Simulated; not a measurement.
# K2Cu4Se8Ta2, r2SCAN: a self-consistent calculation at fixed positions

Program: an electronic-structure code (development build), plane waves with its own PAW datasets. The cell matches entry 1540317 of the Crystallography Open Database, at 0.997 times its volume per atom.

## Input

Lengths are in Å, energies in eV and positions fractional. Keys for the starting density, mixing and convergence are left out.

```yaml
crystal:
  lattice:
    - [-7.653461, 0.0, 0.0]
    - [0.0, 0.0, 5.653692]
    - [0.0, 9.404007, 2.826846]
  atoms:
    - { symbol: K, position: [0.75, 0.4399, 0.635] }
    - { symbol: K, position: [0.25, 0.0749, 0.365] }
    - { symbol: Cu, position: [0.0, 0.5208, 0.0] }
    - { symbol: Cu, position: [0.5, 0.5208, 0.0] }
    - { symbol: Se, position: [0.75, 0.0394, 0.4266] }
    - { symbol: Se, position: [0.25, 0.466, 0.5734] }
    - { symbol: Ta, position: [0.75, 0.3901, 0.221] }
    - { symbol: Ta, position: [0.25, 0.6111, 0.779] }
    - { symbol: Se, position: [0.9928, 0.8562, 0.781] }
    - { symbol: Se, position: [0.0072, 0.6372, 0.219] }
    - { symbol: Se, position: [0.5072, 0.8562, 0.781] }
    - { symbol: Se, position: [0.4928, 0.6372, 0.219] }
    - { symbol: Cu, position: [0.75, 0.893, 0.2162] }
    - { symbol: Cu, position: [0.25, 0.1092, 0.7838] }
    - { symbol: Se, position: [0.75, 0.2499, 0.0074] }
    - { symbol: Se, position: [0.25, 0.2573, 0.9926] }
kpoints:
  mp_grid: { grid: [3, 4, 2], shift: [0.0, 0.0, 0.0] }
magnetization:
  spin_polarized: false
scf:
  occupations: { method: gaussian, width: 0.0321 }
  lower_state_search: "off"
hamiltonian:
  pseudopotentials: { kind: paw }
  xc: r2scan
basis:
  ecutwfc: 500
```

## Result

- Free energy: -93337.3241 eV per cell, -5833.5828 eV per atom (its zero depends on the PAW datasets)
- Energy extrapolated to zero smearing: -93337.3241 eV per cell
- Valence electrons: 248
- k-points at the start of the run: 12
- Spin: not polarised

Electrons near each atom are the smooth valence density's integral over a sphere (radii in Å: K 1.40, Cu 1.40, Se 1.40, Ta 1.40). The spheres may overlap, only waves up to 11 Å⁻¹ are summed, and the values aren't ionic charges.

| Atom | Electrons |
|---|---|
| K 1 | 7.80 |
| K 2 | 7.80 |
| Cu 3 | 18.72 |
| Cu 4 | 18.72 |
| Se 5 | 15.17 |
| Se 6 | 15.17 |
| Ta 7 | 11.37 |
| Ta 8 | 11.37 |
| Se 9 | 15.19 |
| Se 10 | 15.19 |
| Se 11 | 15.19 |
| Se 12 | 15.19 |
| Cu 13 | 18.70 |
| Cu 14 | 18.70 |
| Se 15 | 15.22 |
| Se 16 | 15.22 |

Long-wave Fourier components of the smooth valence density, as the integral over the cell of the density times exp(-iG·r), in electrons:

| h k l | d, Å | Re | Im |
|---|---|---|---|
| 0 0 1 | 9.404 | 53.0 | 0.00 |
| 1 0 1 | 5.936 | 55.7 | 0.00 |
| 1 0 -1 | 5.936 | -55.7 | 0.00 |
| 0 1 0 | 5.414 | -25.0 | 7.49 |
| 0 1 1 | 5.414 | -25.0 | 7.49 |
| 0 0 2 | 4.702 | -23.1 | 0.00 |
| 1 1 0 | 4.420 | -9.31 | 16.2 |
| 1 1 1 | 4.420 | 9.31 | -16.2 |
| 1 -1 0 | 4.420 | 9.31 | 16.2 |
| 1 -1 -1 | 4.420 | -9.31 | -16.2 |
| 0 1 2 | 4.199 | -37.7 | -17.3 |
| 0 1 -1 | 4.199 | -37.7 | -17.3 |
| 1 0 2 | 4.006 | 12.9 | 0.00 |
| 1 0 -2 | 4.006 | -12.9 | 0.00 |

This state isn't known to be the ground state.
